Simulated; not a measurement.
# Rb2H2, a composed functional: a self-consistent calculation at fixed positions

Program: an electronic-structure code (development build), plane waves with its own PAW datasets. The cell is disordered. It was generated, and needn't be a real material.

## Input

Lengths are in Å, energies in eV and positions fractional. Keys for the starting density, mixing and convergence are left out.

```yaml
crystal:
  lattice:
    - [3.996197, -0.077431, -0.059846]
    - [-0.530081, 5.999516, -0.505543]
    - [-0.21454, -0.442593, 4.851546]
  atoms:
    - { symbol: Rb, position: [0.157431, 0.998044, 0.934362] }
    - { symbol: Rb, position: [0.575634, 0.60404, 0.356822] }
    - { symbol: H, position: [0.067152, 0.434938, 0.622781] }
    - { symbol: H, position: [0.792874, 0.343149, 0.917033] }
kpoints:
  mp_grid: { grid: [5, 3, 4], shift: [0.0, 0.0, 0.0] }
magnetization:
  spin_polarized: false
scf:
  occupations: { method: fermi_dirac }
  lower_state_search: "off"
hamiltonian:
  pseudopotentials: { kind: paw }
  xc:
    exchange: { pbe: { weight: 1.0, kappa: 0.591, mu: 0.2172 } }
    correlation: pbesol
basis:
  ecutwfc: 420
```

## Result

- Free energy: -6567.6121 eV per cell, -1641.9030 eV per atom (its zero depends on the PAW datasets)
- Energy extrapolated to zero smearing: -6567.5973 eV per cell
- Valence electrons: 20
- k-points at the start of the run: 31
- Spin: not polarised

Electrons near each atom are the smooth valence density's integral over a sphere (radii in Å: Rb 1.40, H 0.66). The spheres may overlap, only waves up to 11 Å⁻¹ are summed, and the values aren't ionic charges.

| Atom | Electrons |
|---|---|
| Rb 1 | 7.45 |
| Rb 2 | 7.47 |
| H 3 | 0.56 |
| H 4 | 0.56 |

Long-wave Fourier components of the smooth valence density, as its integral over the cell times exp(-iG·r), in electrons:

| h k l | d, Å | Re | Im |
|---|---|---|---|
| 0 1 0 | 5.916 | -0.28 | 2.93 |
| 0 0 1 | 4.792 | 2.01 | -1.16 |
| 0 1 -1 | 4.094 | 4.90 | -7.49 |
| 1 0 0 | 3.963 | -0.77 | -1.56 |
| 1 -1 0 | 3.487 | 5.99 | -2.86 |
| 0 1 1 | 3.438 | 9.94 | 1.97 |
| 1 0 -1 | 3.176 | 1.32 | -8.35 |
| 1 1 0 | 3.127 | 4.11 | -8.10 |
| 0 2 0 | 2.958 | 5.28 | -2.68 |
| 1 0 1 | 2.945 | 6.68 | 0.89 |
| 1 -1 1 | 2.870 | 0.93 | -6.97 |
| 1 1 -1 | 2.826 | 3.29 | -0.59 |
| 1 -1 -1 | 2.771 | -2.30 | -1.22 |
| 0 2 -1 | 2.743 | 5.68 | 1.57 |

This state isn't known to be the ground state.
